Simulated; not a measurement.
# Cl11Cs4Ag4, r2SCAN: a self-consistent calculation at fixed positions

Program: an electronic-structure code (development build), plane waves with its own PAW datasets. The cell is a crystal's, with a point defect. It was generated, and needn't be a real material.

## Input

Lengths are in Å, energies in eV and positions fractional. Keys for the starting density, mixing and convergence are left out.

```yaml
crystal:
  lattice:
    - [-3.551552, 3.595188, 5.333211]
    - [7.176779, 0.02025, 0.035648]
    - [3.592052, 10.89937, -5.382123]
  atoms:
    - { symbol: Cl, position: [0.119105, 0.204213, 0.11085] }
    - { symbol: Cl, position: [0.646605, 0.233982, 0.592541] }
    - { symbol: Cl, position: [0.114742, 0.808062, 0.105681] }
    - { symbol: Cl, position: [0.615595, 0.770541, 0.614177] }
    - { symbol: Cl, position: [0.373882, 0.796863, 0.386593] }
    - { symbol: Cl, position: [0.866547, 0.786099, 0.890339] }
    - { symbol: Cl, position: [0.399051, 0.236583, 0.389267] }
    - { symbol: Cl, position: [0.887616, 0.184442, 0.902088] }
    - { symbol: Cs, position: [0.121188, 0.224827, 0.615155] }
    - { symbol: Cs, position: [0.651146, 0.239208, 0.139978] }
    - { symbol: Cs, position: [0.373414, 0.726292, 0.902774] }
    - { symbol: Cs, position: [0.916484, 0.770689, 0.372806] }
    - { symbol: Ag, position: [0.286798, 0.571497, 0.245818] }
    - { symbol: Ag, position: [0.766037, 0.507774, 0.740077] }
    - { symbol: Ag, position: [0.048632, 0.052086, 0.997869] }
    - { symbol: Ag, position: [0.533612, 0.00662, 0.497001] }
    - { symbol: Cl, position: [0.445295, 0.31592, 0.852585] }
    - { symbol: Cl, position: [0.943033, 0.297559, 0.366956] }
    - { symbol: Cl, position: [0.548068, 0.714925, 0.136278] }
kpoints:
  mp_grid: { grid: [3, 3, 2], shift: [0.5, 0.0, 0.5] }
magnetization:
  spin_polarized: false
scf:
  occupations: { method: fermi_dirac }
  lower_state_search: "off"
hamiltonian:
  pseudopotentials: { kind: paw }
  xc: r2scan
basis:
  ecutwfc: 500
```

## Result

- Free energy: -65097.4321 eV per cell, -3426.1806 eV per atom (its zero depends on the PAW datasets)
- Energy extrapolated to zero smearing: -65097.3536 eV per cell
- Valence electrons: 189
- k-points at the start of the run: 9
- Spin: not polarised

Electrons near each atom are the smooth valence density's integral over a sphere (radii in Å: Cl 1.28, Cs 1.40, Ag 1.40). The spheres may overlap, only waves up to 11 Å⁻¹ are summed, and the values aren't ionic charges.

| Atom | Electrons |
|---|---|
| Cl 1 | 6.64 |
| Cl 2 | 6.38 |
| Cl 3 | 6.38 |
| Cl 4 | 6.32 |
| Cl 5 | 6.34 |
| Cl 6 | 6.21 |
| Cl 7 | 6.23 |
| Cl 8 | 6.51 |
| Cs 9 | 6.67 |
| Cs 10 | 6.68 |
| Cs 11 | 6.69 |
| Cs 12 | 6.68 |
| Ag 13 | 18.34 |
| Ag 14 | 17.90 |
| Ag 15 | 19.09 |
| Ag 16 | 18.53 |
| Cl 17 | 6.28 |
| Cl 18 | 6.24 |
| Cl 19 | 6.54 |

Long-wave Fourier components of the smooth valence density, as its integral over the cell times exp(-iG·r), in electrons:

| h k l | d, Å | Re | Im |
|---|---|---|---|
| 0 0 1 | 12.048 | 3.58 | -7.87 |
| 1 0 0 | 6.395 | -6.35 | 1.49 |
| 0 1 1 | 6.183 | 9.80 | -0.77 |
| 1 -1 0 | 6.128 | 1.56 | 8.83 |
| 0 0 2 | 6.024 | 9.27 | 4.10 |
| 0 1 0 | 5.992 | 7.59 | -3.53 |
| 1 0 1 | 5.986 | -2.23 | -9.96 |
| 1 -1 -1 | 5.937 | 8.58 | -10.6 |
| 1 0 -1 | 5.363 | 70.0 | -12.7 |
| 0 1 2 | 5.114 | 58.3 | -11.8 |
| 1 -1 1 | 5.085 | 59.8 | 10.4 |
| 0 1 -1 | 4.804 | -9.22 | 4.48 |
| 1 -1 -2 | 4.774 | -0.54 | 7.49 |
| 1 0 2 | 4.706 | 7.88 | 1.24 |

This state isn't known to be the ground state.
